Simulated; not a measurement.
# CaSn3, r2SCAN: a self-consistent calculation at fixed positions

Program: an electronic-structure code (development build), plane waves with its own PAW datasets. The cell is strained, with displaced atoms. It was generated, and needn't be a real material.

## Input

Lengths are in Å, energies in eV and positions fractional. Keys for the starting density, mixing and convergence are left out.

```yaml
crystal:
  lattice:
    - [4.557483, 0.03028, -0.009401]
    - [0.03028, 4.64569, 0.007982]
    - [-0.009401, 0.007982, 4.634597]
  atoms:
    - { symbol: Ca, position: [0.007959, 0.929268, 0.04865] }
    - { symbol: Sn, position: [0.978091, 0.298752, 0.500488] }
    - { symbol: Sn, position: [0.407064, 0.026827, 0.449491] }
    - { symbol: Sn, position: [0.548565, 0.508189, 0.992532] }
kpoints:
  mp_grid: { grid: [4, 4, 4], shift: [0.0, 0.0, 0.5] }
magnetization:
  spin_polarized: false
scf:
  occupations: { method: gaussian, width: 0.2637 }
  lower_state_search: "off"
hamiltonian:
  pseudopotentials: { kind: paw }
  xc: r2scan
basis:
  ecutwfc: 500
```

## Result

- Free energy: -19935.5242 eV per cell, -4983.8810 eV per atom (its zero depends on the PAW datasets)
- Energy extrapolated to zero smearing: -19935.5120 eV per cell
- Valence electrons: 52
- k-points at the start of the run: 32
- Spin: not polarised

Electrons near each atom are the smooth valence density's integral over a sphere (radii in Å: Ca 1.40, Sn 1.40). The spheres may overlap, only waves up to 11 Å⁻¹ are summed, and the values aren't ionic charges.

| Atom | Electrons |
|---|---|
| Ca 1 | 8.72 |
| Sn 2 | 12.61 |
| Sn 3 | 12.61 |
| Sn 4 | 12.24 |

Long-wave Fourier components of the smooth valence density, as the integral over the cell of the density times exp(-iG·r), in electrons:

| h k l | d, Å | Re | Im |
|---|---|---|---|
| 0 1 0 | 4.645 | 3.35 | -8.39 |
| 0 0 1 | 4.635 | -3.23 | -5.12 |
| 1 0 0 | 4.557 | -1.17 | -1.61 |
| 0 1 1 | 3.287 | -8.86 | 7.87 |
| 0 1 -1 | 3.275 | -9.47 | 17.4 |
| 1 1 0 | 3.275 | 4.19 | -13.0 |
| 1 0 -1 | 3.256 | -2.63 | 5.60 |
| 1 0 1 | 3.243 | -6.11 | 5.76 |
| 1 -1 0 | 3.232 | 3.50 | -3.07 |
| 1 1 -1 | 2.675 | 19.1 | 8.33 |
| 1 1 1 | 2.674 | 18.6 | 10.3 |
| 1 -1 -1 | 2.658 | 21.6 | -6.58 |
| 1 -1 1 | 2.644 | 17.0 | -5.28 |
| 0 2 0 | 2.323 | 9.75 | 4.20 |

This state isn't known to be the ground state.
